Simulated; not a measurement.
# C4Sb4As, r2SCAN: a self-consistent calculation at fixed positions

Program: an electronic-structure code (development build), plane waves with its own PAW datasets. The cell is a crystal's, with a point defect. It was generated, and needn't be a real material.

## Input

Lengths are in Å, energies in eV and positions fractional. Keys for the starting density, mixing and convergence are left out.

```yaml
crystal:
  lattice:
    - [5.164932, 0.00024, 0.000147]
    - [0.000239, 5.142862, 5.0e-05]
    - [2.441411, 0.000168, 5.605658]
  atoms:
    - { symbol: C, position: [0.220071, 0.826784, 0.107198] }
    - { symbol: C, position: [0.28619, 0.382259, 0.401578] }
    - { symbol: C, position: [0.837161, 0.120853, 0.895188] }
    - { symbol: C, position: [0.707313, 0.674125, 0.612777] }
    - { symbol: Sb, position: [0.204849, 0.853724, 0.619237] }
    - { symbol: Sb, position: [0.311236, 0.35419, 0.896854] }
    - { symbol: Sb, position: [0.799271, 0.181651, 0.398289] }
    - { symbol: Sb, position: [0.696979, 0.643593, 0.0993] }
    - { symbol: As, position: [0.44168, 0.071535, 0.228372] }
kpoints:
  mp_grid: { grid: [4, 4, 3], shift: [0.0, 0.0, 0.5] }
magnetization:
  spin_polarized: false
scf:
  occupations: { method: fermi_dirac }
  lower_state_search: "off"
hamiltonian:
  pseudopotentials: { kind: paw }
  xc: r2scan
basis:
  ecutwfc: 500
```

## Result

- Free energy: -31845.9665 eV per cell, -3538.4407 eV per atom (its zero depends on the PAW datasets)
- Energy extrapolated to zero smearing: -31845.8739 eV per cell
- Valence electrons: 91
- k-points at the start of the run: 26
- Spin: not polarised

Electrons near each atom are the smooth valence density's integral over a sphere (radii in Å: C 1.06, Sb 1.40, As 1.40). The spheres may overlap, only waves up to 11 Å⁻¹ are summed, and the values aren't ionic charges.

| Atom | Electrons |
|---|---|
| C 1 | 3.39 |
| C 2 | 3.51 |
| C 3 | 3.34 |
| C 4 | 3.17 |
| Sb 5 | 13.04 |
| Sb 6 | 12.93 |
| Sb 7 | 13.02 |
| Sb 8 | 13.04 |
| As 9 | 15.01 |

Long-wave Fourier components of the smooth valence density, as its integral over the cell times exp(-iG·r), in electrons:

| h k l | d, Å | Re | Im |
|---|---|---|---|
| 0 0 1 | 5.606 | 2.66 | -11.4 |
| 0 1 0 | 5.143 | 8.95 | -5.65 |
| 1 0 0 | 4.735 | -12.2 | -4.76 |
| 1 0 1 | 4.646 | 4.91 | 10.5 |
| 0 1 1 | 3.790 | -18.0 | -6.68 |
| 0 1 -1 | 3.790 | -5.25 | 8.70 |
| 1 1 0 | 3.484 | -0.40 | -0.80 |
| 1 -1 0 | 3.483 | 0.22 | -7.90 |
| 1 1 1 | 3.448 | -21.9 | 11.9 |
| 1 -1 1 | 3.447 | 14.9 | 8.15 |
| 1 0 -1 | 3.064 | -20.0 | -10.3 |
| 1 0 2 | 2.992 | 6.77 | 8.16 |
| 0 0 2 | 2.803 | 0.65 | -2.77 |
| 1 1 -1 | 2.632 | -11.2 | -8.16 |

This state isn't known to be the ground state.
